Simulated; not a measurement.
# F6CsBr, PBE with spin-orbit coupling: a self-consistent calculation at fixed positions

Program: an electronic-structure code (development build), plane waves with its own PAW datasets. The cell is strained, with displaced atoms. It was generated, and needn't be a real material.

## Input

Lengths are in Å, energies in eV and positions fractional. Keys for the starting density, mixing and convergence are left out.

```yaml
crystal:
  lattice:
    - [5.198892, -0.133218, 0.034423]
    - [-0.720979, 5.268598, -0.024059]
    - [-0.537797, -0.67566, 5.366305]
  atoms:
    - { symbol: F, position: [0.075526, 0.818434, 0.69851] }
    - { symbol: F, position: [0.705061, 0.077403, 0.808155] }
    - { symbol: F, position: [0.800942, 0.725555, 0.086959] }
    - { symbol: F, position: [0.943478, 0.195426, 0.306392] }
    - { symbol: F, position: [0.300362, 0.917232, 0.192105] }
    - { symbol: F, position: [0.181508, 0.279825, 0.89174] }
    - { symbol: Cs, position: [0.498435, 0.492082, 0.484575] }
    - { symbol: Br, position: [0.989253, 0.995462, 0.997359] }
kpoints:
  mp_grid: { grid: [4, 4, 4], shift: [0.0, 0.5, 0.5] }
magnetization:
  noncollinear: true
  spin_orbit: true
scf:
  occupations: { method: fermi_dirac }
hamiltonian:
  pseudopotentials: { kind: paw_fr }
  xc: pbe
basis:
  ecutwfc: 420
```

## Result

- Free energy: -13304.0193 eV per cell, -1663.0024 eV per atom (its zero depends on the PAW datasets)
- Energy extrapolated to zero smearing: -13304.0193 eV per cell
- Valence electrons: 58
- k-points at the start of the run: 32
- Spin: spinor wavefunctions, with every site's spin moment under 0.01 μB

Electrons near each atom are the smooth valence density's integral over a sphere (radii in Å: F 0.96, Cs 1.40, Br 1.40). The spheres may overlap, only waves up to 11 Å⁻¹ are summed, and the values aren't ionic charges.

| Atom | Electrons |
|---|---|
| F 1 | 6.65 |
| F 2 | 6.66 |
| F 3 | 6.73 |
| F 4 | 6.64 |
| F 5 | 6.63 |
| F 6 | 6.69 |
| Cs 7 | 6.69 |
| Br 8 | 7.34 |

Long-wave Fourier components of the smooth valence density, as its integral over the cell times exp(-iG·r), in electrons:

| h k l | d, Å | Re | Im |
|---|---|---|---|
| 0 0 1 | 5.367 | 9.55 | 0.24 |
| 0 1 0 | 5.203 | 12.7 | -0.19 |
| 1 0 0 | 5.102 | 11.4 | -0.24 |
| 0 1 -1 | 4.007 | 7.15 | 0.27 |
| 1 -1 0 | 4.006 | 9.51 | 1.01 |
| 1 0 -1 | 3.919 | 6.44 | -0.06 |
| 0 1 1 | 3.513 | 9.17 | 1.73 |
| 1 0 1 | 3.510 | 5.80 | 1.94 |
| 1 1 0 | 3.364 | 5.85 | -0.86 |
| 1 -1 1 | 3.233 | 4.13 | 0.64 |
| 1 -1 -1 | 3.188 | 4.29 | 0.41 |
| 1 1 -1 | 3.076 | 4.62 | 0.23 |
| 0 0 2 | 2.684 | -7.98 | 1.23 |
| 1 1 1 | 2.668 | -24.9 | 0.17 |

This state isn't known to be the ground state.
